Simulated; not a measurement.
# O3TiLa, LDA +U with spin-orbit coupling: a self-consistent calculation at fixed positions

Program: an electronic-structure code (development build), plane waves with its own PAW datasets. The cell matches entry 4124868 of the Crystallography Open Database, at 1.026 times its volume per atom.

## Input

Lengths are in Å, energies in eV and positions fractional. Keys for the starting density, mixing and convergence are left out.

```yaml
crystal:
  lattice:
    - [3.953892, 0.0, 0.0]
    - [0.0, 3.953892, 0.0]
    - [0.0, 0.0, 3.953892]
  atoms:
    - { symbol: O, position: [0.5, 0.5, 0.0] }
    - { symbol: O, position: [0.0, 0.5, 0.5] }
    - { symbol: O, position: [0.5, 0.0, 0.5] }
    - { symbol: Ti, position: [0.5, 0.5, 0.5], spin: 1, spin_axis: [0.0, 0.0, 1.0] }
    - { symbol: La, position: [0.0, 0.0, 0.0] }
kpoints:
  mp_grid: { grid: [5, 5, 5], shift: [0.0, 0.0, 0.0] }
magnetization:
  noncollinear: true
  spin_orbit: true
scf:
  occupations: { method: gaussian, width: 0.1129 }
hamiltonian:
  pseudopotentials: { kind: paw_fr }
  xc: lda
  hubbard:
    projectors: all-electron-ortho-atomic
    sites: [{ species: Ti, l: d, u_eff: 2.92 }]
basis:
  ecutwfc: 420
```

## Result

- Free energy: -10203.7818 eV per cell, -2040.7564 eV per atom (its zero depends on the PAW datasets)
- Energy extrapolated to zero smearing: -10203.7769 eV per cell
- Valence electrons: 41
- k-points at the start of the run: 18
- Spin: spinor wavefunctions
- Total spin moment of the cell: about (0.0, 0.0, 0.8) μB

Electrons near each atom are the smooth valence density's integral over a sphere (radii in Å: O 0.95, Ti 1.40, La 1.40). The spheres may overlap, only waves up to 11 Å⁻¹ are summed, and the values aren't ionic charges. The spin moments are the program's own, under a smooth weight round each atom that overlaps its neighbours', so an atom can show some of a neighbour's spin and they needn't add up to the total.

| Atom | Electrons | Spin moment (x, y, z), μB |
|---|---|---|
| O 1 | 5.71 | 0.00, 0.00, 0.06 |
| O 2 | 5.71 | 0.00, 0.00, 0.06 |
| O 3 | 5.71 | 0.00, 0.00, 0.06 |
| Ti 4 | 12.03 | 0.00, 0.00, 0.53 |
| La 5 | 8.12 | 0.00, 0.00, 0.10 |

Eigenvalues of the Hubbard occupation matrices (spin and orbital together):

- Ti 4 3d: 0.13 0.13 0.13 0.24 0.24 0.25 0.25 0.35 0.36 0.36

Long-wave Fourier components of the smooth valence density, as its integral over the cell times exp(-iG·r), in electrons:

| h k l | d, Å | Re | Im |
|---|---|---|---|
| 0 0 1 | 3.954 | -7.96 | 0.00 |
| 0 1 0 | 3.954 | -7.96 | 0.00 |
| 1 0 0 | 3.954 | -7.96 | 0.00 |
| 0 1 1 | 2.796 | 6.08 | 0.00 |
| 0 1 -1 | 2.796 | 6.08 | 0.00 |
| 1 0 1 | 2.796 | 6.08 | 0.00 |
| 1 0 -1 | 2.796 | 6.08 | 0.00 |
| 1 1 0 | 2.796 | 6.08 | 0.00 |
| 1 -1 0 | 2.796 | 6.08 | 0.00 |
| 1 1 1 | 2.283 | 7.33 | 0.00 |
| 1 1 -1 | 2.283 | 7.33 | 0.00 |
| 1 -1 1 | 2.283 | 7.33 | 0.00 |
| 1 -1 -1 | 2.283 | 7.33 | 0.00 |
| 0 0 2 | 1.977 | 15.0 | 0.00 |

This state isn't known to be the ground state.
